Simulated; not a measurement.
# P, PBE: a self-consistent calculation at fixed positions

Program: an electronic-structure code (development build), plane waves with its own PAW datasets. The system is an isolated atom, molecule or cluster in a periodic box.

## Input

Lengths are in Å, energies in eV and positions fractional. Keys for the starting density, mixing and convergence are left out.

```yaml
crystal:
  lattice:
    - [8.509585, 0.0, 0.0]
    - [0.0, 8.927439, 0.0]
    - [0.0, 0.0, 8.57711]
  atoms:
    - { symbol: P, position: [0.5, 0.5, 0.5], spin: 3.0 }
kpoints:
  mp_grid: { grid: [1, 1, 1], shift: [0.0, 0.0, 0.0] }
magnetization:
  spin_polarized: true
scf:
  occupations: { method: gaussian, width: 0.0124 }
hamiltonian:
  pseudopotentials: { kind: paw }
  xc: pbe
basis:
  ecutwfc: 420
```

## Result

- Free energy: -752.1946 eV per cell, -752.1946 eV per atom (its zero depends on the PAW datasets)
- Energy extrapolated to zero smearing: -752.1946 eV per cell
- Valence electrons: 5
- k-points at the start of the run: 1
- Spin: collinear
- Total spin moment of the cell: about 3.0 μB

Electrons near each atom are the smooth valence density's integral over a sphere (radii in Å: P 1.39). The spheres may overlap, only waves up to 11 Å⁻¹ are summed, and the values aren't ionic charges. The spin moments are the program's own, from other spheres that don't overlap.

| Atom | Electrons | Spin moment, μB |
|---|---|---|
| P 1 | 3.73 | 3.00 |

Long-wave Fourier components of the smooth valence density, as its integral over the cell times exp(-iG·r), in electrons:

| h k l | d, Å | Re | Im |
|---|---|---|---|
| 0 1 0 | 8.927 | -4.40 | 0.00 |
| 0 0 1 | 8.577 | -4.35 | 0.00 |
| 1 0 0 | 8.510 | -4.35 | 0.00 |
| 0 1 1 | 6.185 | 3.84 | 0.00 |
| 0 1 -1 | 6.185 | 3.84 | 0.00 |
| 1 1 0 | 6.160 | 3.83 | 0.00 |
| 1 -1 0 | 6.160 | 3.83 | 0.00 |
| 1 0 1 | 6.041 | 3.79 | 0.00 |
| 1 0 -1 | 6.041 | 3.79 | 0.00 |
| 1 1 1 | 5.003 | -3.35 | 0.00 |
| 1 1 -1 | 5.003 | -3.35 | 0.00 |
| 1 -1 1 | 5.003 | -3.35 | 0.00 |
| 1 -1 -1 | 5.003 | -3.35 | 0.00 |
| 0 2 0 | 4.464 | 3.03 | 0.00 |

This state isn't known to be the ground state.
